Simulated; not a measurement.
# Ni2As2, a composed functional: a self-consistent calculation at fixed positions

Program: an electronic-structure code (development build), plane waves with its own PAW datasets. The cell is strained, with displaced atoms. It was generated, and needn't be a real material.

## Input

Lengths are in Å, energies in eV and positions fractional. Keys for the starting density, mixing and convergence are left out.

```yaml
crystal:
  lattice:
    - [1.858312, 3.15119, 0.025621]
    - [-1.880894, 3.164227, 0.021452]
    - [0.005806, 0.037853, 5.261857]
  atoms:
    - { symbol: Ni, position: [0.003271, 0.097948, 0.988287] }
    - { symbol: Ni, position: [0.001405, 0.991102, 0.539779] }
    - { symbol: As, position: [0.317439, 0.349987, 0.179388] }
    - { symbol: As, position: [0.695587, 0.663392, 0.753778] }
kpoints:
  mp_grid: { grid: [4, 4, 2], shift: [0, 0, 0] }
magnetization:
  spin_polarized: false
scf:
  occupations: { method: fermi_dirac, width: 0.0269 }
hamiltonian:
  pseudopotentials: { kind: paw }
  xc: { preset: r2scan0, exx: 0.112 }
basis:
  ecutwfc: 500
```

## Result

The hybrid ran on the mesh above. Its free energy and density were then corrected to a 6×6×4 mesh, by adding the change that an r2SCAN run showed between the two meshes.

- Free energy: -21416.0410 eV per cell, -5354.0102 eV per atom (its zero depends on the PAW datasets)
- Valence electrons: 66
- k-points at the start of the run: 20
- Spin: not polarised

Electrons near each atom are the smooth valence density's integral over a sphere (radii in Å: Ni 1.38, As 1.40). The spheres may overlap, only waves up to 11 Å⁻¹ are summed, and the values aren't ionic charges.

| Atom | Electrons |
|---|---|
| Ni 1 | 18.38 |
| Ni 2 | 17.70 |
| As 3 | 14.27 |
| As 4 | 14.32 |

Long-wave Fourier components of the smooth valence density, as the integral over the cell of the density times exp(-iG·r), in electrons:

| h k l | d, Å | Re | Im |
|---|---|---|---|
| 0 0 1 | 5.261 | 6.30 | 6.47 |
| 0 1 0 | 3.227 | 14.0 | -6.90 |
| 1 0 0 | 3.208 | 20.3 | -0.09 |
| 1 1 0 | 3.157 | 13.5 | -6.70 |
| 0 1 1 | 2.758 | -19.1 | -7.23 |
| 1 0 1 | 2.750 | -17.9 | 0.92 |
| 0 1 -1 | 2.744 | 10.0 | -15.6 |
| 1 0 -1 | 2.727 | 15.2 | -8.18 |
| 1 1 1 | 2.725 | 10.7 | -2.78 |
| 1 1 -1 | 2.690 | -19.1 | -7.30 |
| 0 0 2 | 2.631 | 8.87 | -11.0 |
| 0 1 2 | 2.045 | 20.8 | -8.94 |
| 1 0 2 | 2.043 | 18.8 | -4.39 |
| 1 1 2 | 2.036 | 31.0 | -5.49 |

This state isn't known to be the ground state. Spin polarisation was switched off, and a magnetic state may lie much lower.
